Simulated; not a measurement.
# Te2O4Tb4, LDA +U: a self-consistent calculation at fixed positions

Program: an electronic-structure code (development build), plane waves with its own PAW datasets. The cell is a slab in vacuum. It was generated, and needn't be a real material.

## Input

Lengths are in Å, energies in eV and positions fractional. Keys for the starting density, mixing and convergence are left out.

```yaml
crystal:
  lattice:
    - [6.912902, 0.0, 0.0]
    - [0.975465, 3.743972, 0.0]
    - [0.0, 0.0, 23.6533614]
  atoms:
    - { symbol: Te, position: [0.008159, 0.994661, 0.35935696] }
    - { symbol: Te, position: [0.217803, 0.897911, 0.52206793] }
    - { symbol: O, position: [0.677561, 0.147777, 0.48019774] }
    - { symbol: O, position: [0.872431, 0.079317, 0.64064304] }
    - { symbol: O, position: [0.567943, 0.717755, 0.39702293] }
    - { symbol: O, position: [0.764394, 0.618159, 0.56553074] }
    - { symbol: Tb, position: [0.40912, 0.302051, 0.41418505], spin: 6.0 }
    - { symbol: Tb, position: [0.620396, 0.195754, 0.57822802], spin: 6.0 }
    - { symbol: Tb, position: [0.832705, 0.572084, 0.4674615], spin: 6.0 }
    - { symbol: Tb, position: [0.038574, 0.493621, 0.62733787], spin: 6.0 }
kpoints:
  mp_grid: { grid: [3, 5, 1], shift: [0.0, 0.0, 0.0] }
magnetization:
  spin_polarized: true
scf:
  occupations: { method: fermi_dirac }
  lower_state_search: full
hamiltonian:
  pseudopotentials: { kind: paw }
  xc: lda
  hubbard:
    projectors: all-electron-ortho-atomic
    sites: [{ species: Tb, l: f, u_eff: 5.77 }]
efield:
  axis: 3
  dipole_correction: true
basis:
  ecutwfc: 420
```

## Result

- Free energy: -54822.0578 eV per cell, -5482.2058 eV per atom (its zero depends on the PAW datasets)
- Energy extrapolated to zero smearing: -54822.0108 eV per cell
- Valence electrons: 132
- k-points at the start of the run: 8
- Spin: collinear
- Total spin moment of the cell: about 12.4 μB

Electrons near each atom are the smooth valence density's integral over a sphere (radii in Å: Te 1.40, O 0.95, Tb 1.40). The spheres may overlap, only waves up to 11 Å⁻¹ are summed, and the values aren't ionic charges. The spin moments are the program's own, from other spheres that don't overlap.

| Atom | Electrons | Spin moment, μB |
|---|---|---|
| Te 1 | 14.00 | -0.01 |
| Te 2 | 14.17 | 0.00 |
| O 3 | 5.69 | 0.00 |
| O 4 | 5.64 | -0.03 |
| O 5 | 5.59 | -0.02 |
| O 6 | 5.72 | -0.01 |
| Tb 7 | 16.67 | 5.86 |
| Tb 8 | 16.87 | 5.84 |
| Tb 9 | 16.77 | -5.86 |
| Tb 10 | 16.69 | 5.89 |

Long-wave Fourier components of the smooth valence density, as its integral over the cell times exp(-iG·r), in electrons:

| h k l | d, Å | Re | Im |
|---|---|---|---|
| 0 0 1 | 23.653 | -110 | 1.41 |
| 0 0 2 | 11.827 | 56.8 | -2.12 |
| 0 0 3 | 7.885 | -2.85 | 1.40 |
| 1 0 0 | 6.690 | 12.1 | 15.8 |
| 1 0 1 | 6.437 | -11.0 | -6.92 |
| 1 0 -1 | 6.437 | 1.51 | -21.9 |
| 0 0 4 | 5.913 | -26.7 | 0.92 |
| 1 0 2 | 5.823 | -1.16 | -1.05 |
| 1 0 -2 | 5.823 | -19.2 | 22.4 |
| 1 0 3 | 5.101 | 11.2 | 4.44 |
| 1 0 -3 | 5.101 | 24.8 | -16.2 |
| 0 0 5 | 4.731 | 26.2 | -3.85 |
| 1 0 4 | 4.431 | -8.66 | -1.86 |
| 1 0 -4 | 4.431 | -9.49 | 4.44 |

This state isn't known to be the ground state. An open f shell has many self-consistent states, and a run often ends in a higher one.
